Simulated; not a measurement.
# Pd2CeGa3, r2SCANh: a self-consistent calculation at fixed positions

Program: an electronic-structure code (development build), plane waves with its own PAW datasets. The cell matches entry 1527129 of the Crystallography Open Database, at 1.011 times its volume per atom.

## Input

Lengths are in Å, energies in eV and positions fractional. Keys for the starting density, mixing and convergence are left out.

```yaml
crystal:
  lattice:
    - [5.416905, 0.0, 0.0]
    - [-2.708453, 4.691182, 0.0]
    - [0.0, 0.0, 4.269885]
  atoms:
    - { symbol: Pd, position: [0.3333, 0.6667, 0.0], spin: 1.0 }
    - { symbol: Pd, position: [0.6666, 0.3333, 0.0], spin: 1.0 }
    - { symbol: Ce, position: [0.0, 0.0, 0.0], spin: 1.0 }
    - { symbol: Ga, position: [0.5, 0.0, 0.5] }
    - { symbol: Ga, position: [0.5, 0.5, 0.5] }
    - { symbol: Ga, position: [0.0, 0.5, 0.5] }
kpoints:
  mp_grid: { grid: [2, 2, 3], shift: [0, 0, 0] }
magnetization:
  spin_polarized: true
scf:
  occupations: { method: fermi_dirac, width: 0.0322 }
hamiltonian:
  pseudopotentials: { kind: paw }
  xc: r2scanh
basis:
  ecutwfc: 500
```

## Result

The hybrid ran on the mesh above. Its free energy and density were then corrected to a 4×4×4 mesh, by adding the change that an r2SCAN run showed between the two meshes.

- Free energy: -31934.1185 eV per cell, -5322.3531 eV per atom (its zero depends on the PAW datasets)
- Valence electrons: 87
- k-points at the start of the run: 6
- Spin: collinear
- Total spin moment of the cell: about 1.4 μB

Electrons near each atom are the smooth valence density's integral over a sphere (radii in Å: Pd 1.40, Ce 1.40, Ga 1.40). The spheres may overlap, only waves up to 11 Å⁻¹ are summed, and the values aren't ionic charges. The spin moments are the program's own, from other spheres that don't overlap.

| Atom | Electrons | Spin moment, μB |
|---|---|---|
| Pd 1 | 17.52 | -0.03 |
| Pd 2 | 17.52 | -0.03 |
| Ce 3 | 9.19 | 1.00 |
| Ga 4 | 12.20 | -0.01 |
| Ga 5 | 12.19 | -0.02 |
| Ga 6 | 12.19 | -0.02 |

Long-wave Fourier components of the smooth valence density, as its integral over the cell times exp(-iG·r), in electrons:

| h k l | d, Å | Re | Im |
|---|---|---|---|
| 0 1 0 | 4.691 | -18.2 | 0.00 |
| 1 0 0 | 4.691 | -18.2 | 0.00 |
| 1 -1 0 | 4.691 | -18.2 | 0.00 |
| 0 0 1 | 4.270 | 4.12 | 0.00 |
| 0 1 1 | 3.158 | 2.08 | 0.00 |
| 0 1 -1 | 3.158 | 2.08 | 0.00 |
| 1 0 1 | 3.158 | 2.09 | 0.00 |
| 1 0 -1 | 3.158 | 2.09 | 0.00 |
| 1 -1 1 | 3.158 | 2.09 | 0.00 |
| 1 -1 -1 | 3.158 | 2.09 | 0.00 |
| 1 1 0 | 2.708 | 16.5 | 0.01 |
| 1 -2 0 | 2.708 | 16.5 | 0.01 |
| 2 -1 0 | 2.708 | 16.4 | 0.01 |
| 0 2 0 | 2.346 | 16.8 | 0.00 |

This state isn't known to be the ground state. A hybrid can settle in a wrong state on a partly filled d or f shell, so these values are doubtful.
